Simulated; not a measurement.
# Cd2Cr4O8, PBE +U: a self-consistent calculation at fixed positions

Program: an electronic-structure code (development build), plane waves with its own PAW datasets. The cell matches entry 9012052 of the Crystallography Open Database, at 1.036 times its volume per atom.

## Input

Lengths are in Å, energies in eV and positions fractional. Keys for the starting density, mixing and convergence are left out.

```yaml
crystal:
  lattice:
    - [0.0, 4.34911403, 4.34911403]
    - [4.34911403, 0.0, 4.34911403]
    - [4.34911403, 4.34911403, 0.0]
  atoms:
    - { symbol: Cd, position: [0.0, 0.0, 0.0] }
    - { symbol: Cd, position: [0.25, 0.25, 0.25] }
    - { symbol: Cr, position: [0.625, 0.625, 0.625] }
    - { symbol: Cr, position: [0.125, 0.625, 0.625] }
    - { symbol: Cr, position: [0.625, 0.625, 0.125] }
    - { symbol: Cr, position: [0.625, 0.125, 0.625] }
    - { symbol: O, position: [0.3896, 0.3896, 0.3896] }
    - { symbol: O, position: [0.4188, 0.8604, 0.8604] }
    - { symbol: O, position: [0.3896, 0.3896, 0.8312] }
    - { symbol: O, position: [0.8604, 0.4188, 0.8604] }
    - { symbol: O, position: [0.8312, 0.3896, 0.3896] }
    - { symbol: O, position: [0.8604, 0.8604, 0.8604] }
    - { symbol: O, position: [0.3896, 0.8312, 0.3896] }
    - { symbol: O, position: [0.8604, 0.8604, 0.4188] }
kpoints:
  mp_grid: { grid: [4, 4, 4], shift: [0.0, 0.0, 0.0] }
magnetization:
  spin_polarized: true
scf:
  occupations: { method: fermi_dirac }
hamiltonian:
  pseudopotentials: { kind: paw }
  xc: pbe
  hubbard:
    projectors: all-electron-ortho-atomic
    sites: [{ species: Cr, l: d, u_eff: 3.91 }]
basis:
  ecutwfc: 420
```

## Result

- Free energy: -34555.0342 eV per cell, -2468.2167 eV per atom (its zero depends on the PAW datasets)
- Energy extrapolated to zero smearing: -34555.0342 eV per cell
- Valence electrons: 144
- k-points at the start of the run: 8
- Spin: collinear
- Total spin moment of the cell: about 12.0 μB

Electrons near each atom are the smooth valence density's integral over a sphere (radii in Å: Cd 1.40, Cr 1.40, O 0.95). The spheres may overlap, only waves up to 11 Å⁻¹ are summed, and the values aren't ionic charges. The spin moments are the program's own, from other spheres that don't overlap.

| Atom | Electrons | Spin moment, μB |
|---|---|---|
| Cd 1 | 19.00 | 0.00 |
| Cd 2 | 19.00 | 0.00 |
| Cr 3 | 13.63 | 2.58 |
| Cr 4 | 13.63 | 2.58 |
| Cr 5 | 13.63 | 2.58 |
| Cr 6 | 13.63 | 2.58 |
| O 7 | 5.72 | -0.06 |
| O 8 | 5.72 | -0.06 |
| O 9 | 5.72 | -0.06 |
| O 10 | 5.72 | -0.06 |
| O 11 | 5.72 | -0.06 |
| O 12 | 5.72 | -0.06 |
| O 13 | 5.72 | -0.06 |
| O 14 | 5.72 | -0.06 |

Long-wave Fourier components of the smooth valence density, as its integral over the cell times exp(-iG·r), in electrons:

| h k l | d, Å | Re | Im |
|---|---|---|---|
| 0 0 1 | 5.022 | -3.83 | 3.83 |
| 0 1 0 | 5.022 | -3.83 | 3.83 |
| 1 0 0 | 5.022 | -3.83 | 3.83 |
| 1 1 1 | 5.022 | -3.83 | -3.83 |
| 0 1 -1 | 3.075 | 28.6 | 0.00 |
| 1 0 -1 | 3.075 | 28.6 | 0.00 |
| 1 1 2 | 3.075 | 28.6 | 0.00 |
| 1 2 1 | 3.075 | 28.6 | 0.00 |
| 1 -1 0 | 3.075 | 28.6 | 0.00 |
| 2 1 1 | 3.075 | 28.6 | 0.00 |
| 1 1 -1 | 2.623 | 23.1 | -23.1 |
| 1 2 0 | 2.623 | 23.1 | 23.1 |
| 1 2 2 | 2.623 | 23.1 | -23.1 |
| 2 1 0 | 2.623 | 23.1 | 23.1 |

This state isn't known to be the ground state.
